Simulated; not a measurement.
# CeB6, PBE: a self-consistent calculation at fixed positions

Program: an electronic-structure code (development build), plane waves with its own PAW datasets. The cell matches entry 2103134 of the Crystallography Open Database, at 1.026 times its volume per atom.

## Input

Lengths are in Å, energies in eV and positions fractional. Keys for the starting density, mixing and convergence are left out.

```yaml
crystal:
  lattice:
    - [4.17400776, 0.0, 0.0]
    - [0.0, 4.17400776, 0.0]
    - [0.0, 0.0, 4.17400776]
  atoms:
    - { symbol: Ce, position: [0.5, 0.5, 0.5] }
    - { symbol: B, position: [0.0, 0.0, 0.2972] }
    - { symbol: B, position: [0.0, 0.0, 0.7028] }
    - { symbol: B, position: [0.2972, 0.0, 0.0] }
    - { symbol: B, position: [0.7028, 0.0, 0.0] }
    - { symbol: B, position: [0.0, 0.2972, 0.0] }
    - { symbol: B, position: [0.0, 0.7028, 0.0] }
kpoints:
  mp_grid: { grid: [4, 4, 4], shift: [0.0, 0.0, 0.0] }
magnetization:
  spin_polarized: true
scf:
  occupations: { method: fermi_dirac }
hamiltonian:
  pseudopotentials: { kind: paw }
  xc: pbe
basis:
  ecutwfc: 420
```

## Result

- Free energy: -7514.6760 eV per cell, -1073.5251 eV per atom (its zero depends on the PAW datasets)
- Energy extrapolated to zero smearing: -7514.5786 eV per cell
- Valence electrons: 30
- k-points at the start of the run: 10
- Spin: collinear
- Total spin moment of the cell: about 0.8 μB

Electrons near each atom are the smooth valence density's integral over a sphere (radii in Å: Ce 1.40, B 1.15). The spheres may overlap, only waves up to 11 Å⁻¹ are summed, and the values aren't ionic charges. The spin moments are the program's own, from other spheres that don't overlap.

| Atom | Electrons | Spin moment, μB |
|---|---|---|
| Ce 1 | 9.26 | 0.74 |
| B 2 | 3.56 | 0.00 |
| B 3 | 3.56 | 0.00 |
| B 4 | 3.56 | 0.00 |
| B 5 | 3.56 | 0.00 |
| B 6 | 3.56 | 0.00 |
| B 7 | 3.56 | 0.00 |

Long-wave Fourier components of the smooth valence density, as its integral over the cell times exp(-iG·r), in electrons:

| h k l | d, Å | Re | Im |
|---|---|---|---|
| 0 0 1 | 4.174 | -0.02 | 0.00 |
| 0 1 0 | 4.174 | -0.02 | 0.00 |
| 1 0 0 | 4.174 | -0.02 | 0.00 |
| 0 1 1 | 2.951 | 5.56 | 0.00 |
| 0 1 -1 | 2.951 | 5.56 | 0.00 |
| 1 0 1 | 2.951 | 5.56 | 0.00 |
| 1 0 -1 | 2.951 | 5.56 | 0.00 |
| 1 1 0 | 2.951 | 5.56 | 0.00 |
| 1 -1 0 | 2.951 | 5.56 | 0.00 |
| 1 1 1 | 2.410 | -4.62 | 0.00 |
| 1 1 -1 | 2.410 | -4.62 | 0.00 |
| 1 -1 1 | 2.410 | -4.62 | 0.00 |
| 1 -1 -1 | 2.410 | -4.62 | 0.00 |
| 0 0 2 | 2.087 | 3.36 | 0.00 |

This state isn't known to be the ground state. An open f shell has many self-consistent states, and a run often ends in a higher one.
